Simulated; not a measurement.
# CoCl2, a composed functional: a self-consistent calculation at fixed positions

Program: an electronic-structure code (development build), plane waves with its own PAW datasets. The cell is strained, with displaced atoms. It was generated, and needn't be a real material.

## Input

Lengths are in Å, energies in eV and positions fractional. Keys for the starting density, mixing and convergence are left out.

```yaml
crystal:
  lattice:
    - [3.422792, 0.001241, 0.008604]
    - [-1.710321, 3.030035, -0.014768]
    - [-1.697026, 0.989912, 5.620956]
  atoms:
    - { symbol: Co, position: [0.994099, 0.978363, 0.997709], spin: 3.0 }
    - { symbol: Cl, position: [0.560523, 0.376441, 0.755136] }
    - { symbol: Cl, position: [0.423905, 0.56893, 0.247604] }
kpoints:
  mp_grid: { grid: [4, 4, 2], shift: [0, 0, 0] }
magnetization:
  spin_polarized: true
scf:
  occupations: { method: gaussian, width: 0.0232 }
hamiltonian:
  pseudopotentials: { kind: paw }
  xc:
    exchange: pbe
    correlation: pbe
    exx: [{ coeff: 0.394, omega: 0.983 }, { coeff: 0.12 }]
basis:
  ecutwfc: 420
```

## Result

The hybrid ran on the mesh above. Its free energy and density were then corrected to a 6×6×3 mesh, by adding the change that a PBE run showed between the two meshes.

- Free energy: -7288.0779 eV per cell, -2429.3593 eV per atom (its zero depends on the PAW datasets)
- Valence electrons: 31
- k-points at the start of the run: 20
- Spin: collinear
- Total spin moment of the cell: about 3.0 μB

Electrons near each atom are the smooth valence density's integral over a sphere (radii in Å: Co 1.39, Cl 1.28). The spheres may overlap, only waves up to 11 Å⁻¹ are summed, and the values aren't ionic charges. The spin moments are the program's own, from other spheres that don't overlap.

| Atom | Electrons | Spin moment, μB |
|---|---|---|
| Co 1 | 16.13 | 2.68 |
| Cl 2 | 6.33 | 0.11 |
| Cl 3 | 6.32 | 0.11 |

Long-wave Fourier components of the smooth valence density, as its integral over the cell times exp(-iG·r), in electrons:

| h k l | d, Å | Re | Im |
|---|---|---|---|
| 0 0 1 | 5.629 | 15.5 | 0.21 |
| 0 1 0 | 2.987 | 6.62 | 0.70 |
| 1 0 0 | 2.936 | 6.08 | 0.15 |
| 1 -1 -1 | 2.930 | 6.49 | -0.73 |
| 0 1 1 | 2.846 | 15.4 | 2.38 |
| 1 -1 0 | 2.817 | 15.2 | -1.58 |
| 0 0 2 | 2.814 | 5.71 | 0.46 |
| 1 0 -1 | 2.810 | 14.5 | 0.41 |
| 0 1 -1 | 2.470 | 8.13 | 0.81 |
| 1 0 1 | 2.436 | 8.88 | 0.48 |
| 1 -1 -2 | 2.425 | 8.26 | -1.12 |
| 0 1 2 | 2.248 | 13.8 | 2.26 |
| 1 -1 1 | 2.243 | 13.9 | -1.34 |
| 1 0 -2 | 2.234 | 14.1 | 0.32 |

This state isn't known to be the ground state.
